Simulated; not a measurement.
# SSe3CrNb2, PBE: a self-consistent calculation at fixed positions

Program: an electronic-structure code (development build), plane waves with its own PAW datasets. The cell is a crystal's, with a point defect. It was generated, and needn't be a real material.

## Input

Lengths are in Å, energies in eV and positions fractional. Keys for the starting density, mixing and convergence are left out.

```yaml
crystal:
  lattice:
    - [0.024993, 3.280474, 0.063037]
    - [3.949734, -1.512198, 5.360557]
    - [2.993898, -0.077672, -5.364815]
  atoms:
    - { symbol: S, position: [0.66729, 0.298241, 0.976479] }
    - { symbol: Se, position: [0.362734, 0.729103, 0.998588] }
    - { symbol: Cr, position: [0.95097, 0.010588, 0.038948] }
    - { symbol: Se, position: [0.896756, 0.784774, 0.534013] }
    - { symbol: Se, position: [0.140397, 0.229015, 0.45786] }
    - { symbol: Nb, position: [0.335676, 0.517055, 0.315262] }
    - { symbol: Nb, position: [0.728385, 0.477956, 0.678399] }
kpoints:
  mp_grid: { grid: [6, 3, 3], shift: [0.0, 0.0, 0.0] }
magnetization:
  spin_polarized: false
scf:
  occupations: { method: fermi_dirac }
  lower_state_search: "off"
hamiltonian:
  pseudopotentials: { kind: paw }
  xc: pbe
basis:
  ecutwfc: 420
```

## Result

- Free energy: -29793.8747 eV per cell, -4256.2678 eV per atom (its zero depends on the PAW datasets)
- Energy extrapolated to zero smearing: -29793.7816 eV per cell
- Valence electrons: 94
- k-points at the start of the run: 28
- Spin: not polarised

Electrons near each atom are the smooth valence density's integral over a sphere (radii in Å: S 1.32, Se 1.40, Cr 1.40, Nb 1.40). The spheres may overlap, only waves up to 11 Å⁻¹ are summed, and the values aren't ionic charges.

| Atom | Electrons |
|---|---|
| S 1 | 5.46 |
| Se 2 | 15.36 |
| Cr 3 | 13.38 |
| Se 4 | 15.46 |
| Se 5 | 15.70 |
| Nb 6 | 11.86 |
| Nb 7 | 11.96 |

Long-wave Fourier components of the smooth valence density, as its integral over the cell times exp(-iG·r), in electrons:

| h k l | d, Å | Re | Im |
|---|---|---|---|
| 0 1 0 | 6.085 | -7.47 | 8.17 |
| 0 0 1 | 5.589 | -5.61 | -3.04 |
| 0 1 -1 | 5.374 | 16.3 | 11.7 |
| 0 1 1 | 3.463 | 6.41 | 5.83 |
| 0 2 -1 | 3.310 | 16.5 | -2.29 |
| 1 0 0 | 3.191 | 11.9 | -4.01 |
| 1 -1 0 | 3.141 | 20.6 | 7.81 |
| 0 1 -2 | 3.067 | 9.49 | 13.0 |
| 0 2 0 | 3.043 | -10.6 | -0.31 |
| 1 0 -1 | 2.925 | 1.44 | -2.16 |
| 1 -1 1 | 2.859 | -2.99 | 5.61 |
| 0 0 2 | 2.795 | 30.7 | -2.77 |
| 0 2 -2 | 2.687 | -32.5 | 5.19 |
| 1 1 -1 | 2.641 | 20.9 | -1.66 |

This state isn't known to be the ground state.
